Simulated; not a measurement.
# U2Sb2, PBE +U: a self-consistent calculation at fixed positions

Program: an electronic-structure code (development build), plane waves with its own PAW datasets. The cell matches entry 9008761 of the Crystallography Open Database, at 1.041 times its volume per atom.

## Input

Lengths are in Å, energies in eV and positions fractional. Keys for the starting density, mixing and convergence are left out.

```yaml
crystal:
  lattice:
    - [3.13721019, 6.27442039, 3.13721019]
    - [3.13721019, 0.0, 3.13721019]
    - [-3.13721019, 0.0, 3.13721019]
  atoms:
    - { symbol: U, position: [0.0, 0.0, 0.0], spin: 2.0 }
    - { symbol: U, position: [0.5, 0.0, 0.5], spin: 2.0 }
    - { symbol: Sb, position: [0.0, 0.5, 0.5], spin: 0.0 }
    - { symbol: Sb, position: [0.5, 0.5, 0.0], spin: 0.0 }
kpoints:
  mp_grid: { grid: [3, 5, 4], shift: [0.5, 0.5, 0.0] }
magnetization:
  spin_polarized: true
scf:
  occupations: { method: fermi_dirac, width: 0.0623 }
hamiltonian:
  pseudopotentials: { kind: paw }
  xc: pbe
  hubbard: { projectors: atomic, sites: [{ species: U, l: f, u_eff: 2.65 }] }
basis:
  ecutwfc: 420
```

## Result

- Free energy: -41149.1167 eV per cell, -10287.2792 eV per atom (its zero depends on the PAW datasets)
- Energy extrapolated to zero smearing: -41149.1129 eV per cell
- Valence electrons: 58
- k-points at the start of the run: 24
- Spin: collinear
- Total spin moment of the cell: about 5.9 μB

Electrons near each atom are the smooth valence density's integral over a sphere (radii in Å: U 1.40, Sb 1.40). The spheres may overlap, only waves up to 11 Å⁻¹ are summed, and the values aren't ionic charges. The spin moments are the program's own, from other spheres that don't overlap.

| Atom | Electrons | Spin moment, μB |
|---|---|---|
| U 1 | 10.90 | 2.70 |
| U 2 | 10.90 | 2.70 |
| Sb 3 | 13.36 | -0.08 |
| Sb 4 | 13.36 | -0.08 |

Long-wave Fourier components of the smooth valence density, as the integral over the cell of the density times exp(-iG·r), in electrons:

| h k l | d, Å | Re | Im |
|---|---|---|---|
| 0 1 0 | 3.623 | -6.29 | 0.00 |
| 1 0 1 | 3.623 | -6.22 | 0.00 |
| 1 0 -1 | 3.623 | -6.22 | 0.00 |
| 2 1 0 | 3.623 | -6.22 | 0.00 |
| 2 0 0 | 3.137 | 30.3 | 0.00 |
| 1 1 1 | 3.137 | 30.3 | 0.00 |
| 1 1 -1 | 3.137 | 30.3 | 0.00 |
| 1 -1 1 | 2.218 | 19.1 | 0.00 |
| 1 -1 -1 | 2.218 | 19.1 | 0.00 |
| 3 1 1 | 2.218 | 19.1 | 0.00 |
| 3 1 -1 | 2.218 | 19.1 | 0.00 |
| 0 0 2 | 2.218 | 19.1 | 0.00 |
| 2 2 0 | 2.218 | 19.1 | 0.00 |
| 2 -1 0 | 1.892 | -7.13 | 0.00 |

This state isn't known to be the ground state. An open f shell has many self-consistent states, and a run often ends in a higher one.
